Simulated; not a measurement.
# Cd2Au2S4Ni2, a composed functional: a self-consistent calculation at fixed positions

Program: an electronic-structure code (development build), plane waves with its own PAW datasets. The cell is a known structure type with other elements put in, then strained and with its atoms displaced. It was generated, and needn't be a real material.

## Input

Lengths are in Å, energies in eV and positions fractional. Keys for the starting density, mixing and convergence are left out.

```yaml
crystal:
  lattice:
    - [5.968356, 0.011776, 0.106022]
    - [2.971607, -6.184916, 0.035605]
    - [-0.097222, -0.014953, -5.268971]
  atoms:
    - { symbol: Cd, position: [0.744463, 0.005277, 0.492372] }
    - { symbol: Cd, position: [0.245487, 0.003774, 0.505358] }
    - { symbol: Au, position: [0.523965, 0.984778, 0.023499] }
    - { symbol: Au, position: [0.989317, 0.002938, 0.998886] }
    - { symbol: S, position: [0.609684, 0.788233, 0.711657] }
    - { symbol: S, position: [0.901571, 0.200854, 0.714643] }
    - { symbol: S, position: [0.386674, 0.215298, 0.291722] }
    - { symbol: S, position: [0.118758, 0.782714, 0.272463] }
    - { symbol: Ni, position: [0.240249, 0.511697, 0.777275] }
    - { symbol: Ni, position: [0.75187, 0.494304, 0.221714] }
kpoints:
  mp_grid: { grid: [4, 3, 4], shift: [0.0, 0.5, 0.0] }
magnetization:
  spin_polarized: false
scf:
  occupations: { method: cold, width: 0.0182 }
  lower_state_search: "off"
hamiltonian:
  pseudopotentials: { kind: paw }
  xc: { exchange: pbe, correlation: none }
basis:
  ecutwfc: 420
```

## Result

- Free energy: -57533.3256 eV per cell, -5753.3326 eV per atom (its zero depends on the PAW datasets)
- Energy extrapolated to zero smearing: -57533.3256 eV per cell
- Valence electrons: 138
- k-points at the start of the run: 26
- Spin: not polarised

Electrons near each atom are the smooth valence density's integral over a sphere (radii in Å: Cd 1.40, Au 1.40, S 1.32, Ni 1.38). The spheres may overlap, only waves up to 11 Å⁻¹ are summed, and the values aren't ionic charges.

| Atom | Electrons |
|---|---|
| Cd 1 | 19.45 |
| Cd 2 | 19.48 |
| Au 3 | 18.64 |
| Au 4 | 18.89 |
| S 5 | 5.99 |
| S 6 | 6.42 |
| S 7 | 6.10 |
| S 8 | 6.11 |
| Ni 9 | 16.81 |
| Ni 10 | 16.82 |

Long-wave Fourier components of the smooth valence density, as its integral over the cell times exp(-iG·r), in electrons:

| h k l | d, Å | Re | Im |
|---|---|---|---|
| 0 1 0 | 6.191 | 40.6 | 1.01 |
| 1 0 0 | 5.382 | 1.30 | 2.97 |
| 1 1 0 | 5.366 | 0.69 | 1.55 |
| 0 0 1 | 5.266 | -0.95 | -2.52 |
| 0 1 1 | 4.022 | -10.5 | 0.67 |
| 0 1 -1 | 4.000 | -7.73 | 4.17 |
| 1 0 -1 | 3.832 | -20.9 | -0.05 |
| 1 1 -1 | 3.817 | 20.1 | -0.38 |
| 1 1 1 | 3.703 | -18.9 | 3.30 |
| 1 0 1 | 3.700 | 22.6 | 6.01 |
| 1 -1 0 | 3.400 | -2.22 | 4.48 |
| 1 2 0 | 3.388 | -1.70 | -0.25 |
| 0 2 0 | 3.095 | 68.6 | -1.17 |
| 2 1 0 | 2.983 | 33.6 | -1.46 |

This state isn't known to be the ground state.
